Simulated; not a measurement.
# Mn2Br6Cs2, r2SCAN with spin-orbit coupling: a self-consistent calculation at fixed positions

Program: an electronic-structure code (development build), plane waves with its own PAW datasets. The cell is a known structure type with other elements put in, at an estimated volume. It was generated, and needn't be a real material.

## Input

Lengths are in Å, energies in eV and positions fractional. Keys for the starting density, mixing and convergence are left out.

```yaml
crystal:
  lattice:
    - [3.798719, 6.579573, 0.0]
    - [-3.798719, 6.579573, 0.0]
    - [0.0, 0.0, 6.381447]
  atoms:
    - { symbol: Mn, position: [0.0, 0.0, 0.0] }
    - { symbol: Mn, position: [0.0, 0.0, 0.5] }
    - { symbol: Br, position: [0.165, 0.165, 0.25] }
    - { symbol: Br, position: [0.835, 0.33, 0.75] }
    - { symbol: Br, position: [0.67, 0.165, 0.25] }
    - { symbol: Br, position: [0.835, 0.835, 0.75] }
    - { symbol: Br, position: [0.165, 0.67, 0.25] }
    - { symbol: Br, position: [0.33, 0.835, 0.75] }
    - { symbol: Cs, position: [0.3333, 0.3334, 0.75] }
    - { symbol: Cs, position: [0.6666, 0.6667, 0.25] }
kpoints:
  mp_grid: { grid: [3, 3, 3], shift: [0.0, 0.0, 0.5] }
magnetization:
  noncollinear: true
  spin_orbit: true
scf:
  occupations: { method: fermi_dirac }
hamiltonian:
  pseudopotentials: { kind: paw_fr }
  xc: r2scan
basis:
  ecutwfc: 500
```

## Result

- Free energy: -35897.5257 eV per cell, -3589.7526 eV per atom (its zero depends on the PAW datasets)
- Energy extrapolated to zero smearing: -35897.3845 eV per cell
- Valence electrons: 90
- k-points at the start of the run: 8
- Spin: spinor wavefunctions, with every site's spin moment under 0.01 μB

Electrons near each atom are the smooth valence density's integral over a sphere (radii in Å: Mn 1.40, Br 1.40, Cs 1.40). The spheres may overlap, only waves up to 11 Å⁻¹ are summed, and the values aren't ionic charges.

| Atom | Electrons |
|---|---|
| Mn 1 | 13.96 |
| Mn 2 | 13.96 |
| Br 3 | 6.09 |
| Br 4 | 6.09 |
| Br 5 | 6.09 |
| Br 6 | 6.09 |
| Br 7 | 6.09 |
| Br 8 | 6.09 |
| Cs 9 | 6.67 |
| Cs 10 | 6.67 |

Long-wave Fourier components of the smooth valence density, as its integral over the cell times exp(-iG·r), in electrons:

| h k l | d, Å | Re | Im |
|---|---|---|---|
| 0 1 0 | 6.580 | 26.7 | 0.00 |
| 1 0 0 | 6.580 | 26.7 | 0.00 |
| 1 1 0 | 6.580 | 26.7 | 0.00 |
| 0 1 1 | 4.581 | 1.11 | 0.00 |
| 0 1 -1 | 4.581 | -1.11 | 0.00 |
| 1 0 1 | 4.581 | 1.11 | 0.00 |
| 1 0 -1 | 4.581 | -1.11 | 0.00 |
| 1 1 1 | 4.581 | -1.11 | 0.00 |
| 1 1 -1 | 4.581 | 1.11 | 0.00 |
| 1 -1 0 | 3.799 | 23.7 | 0.01 |
| 2 1 0 | 3.799 | 23.7 | 0.00 |
| 1 2 0 | 3.799 | 23.7 | 0.00 |
| 0 2 0 | 3.290 | 8.16 | 0.00 |
| 2 0 0 | 3.290 | 8.16 | 0.00 |

A later search on this cell and these settings reached a state 716 meV per atom lower, so the state above isn't the ground state.
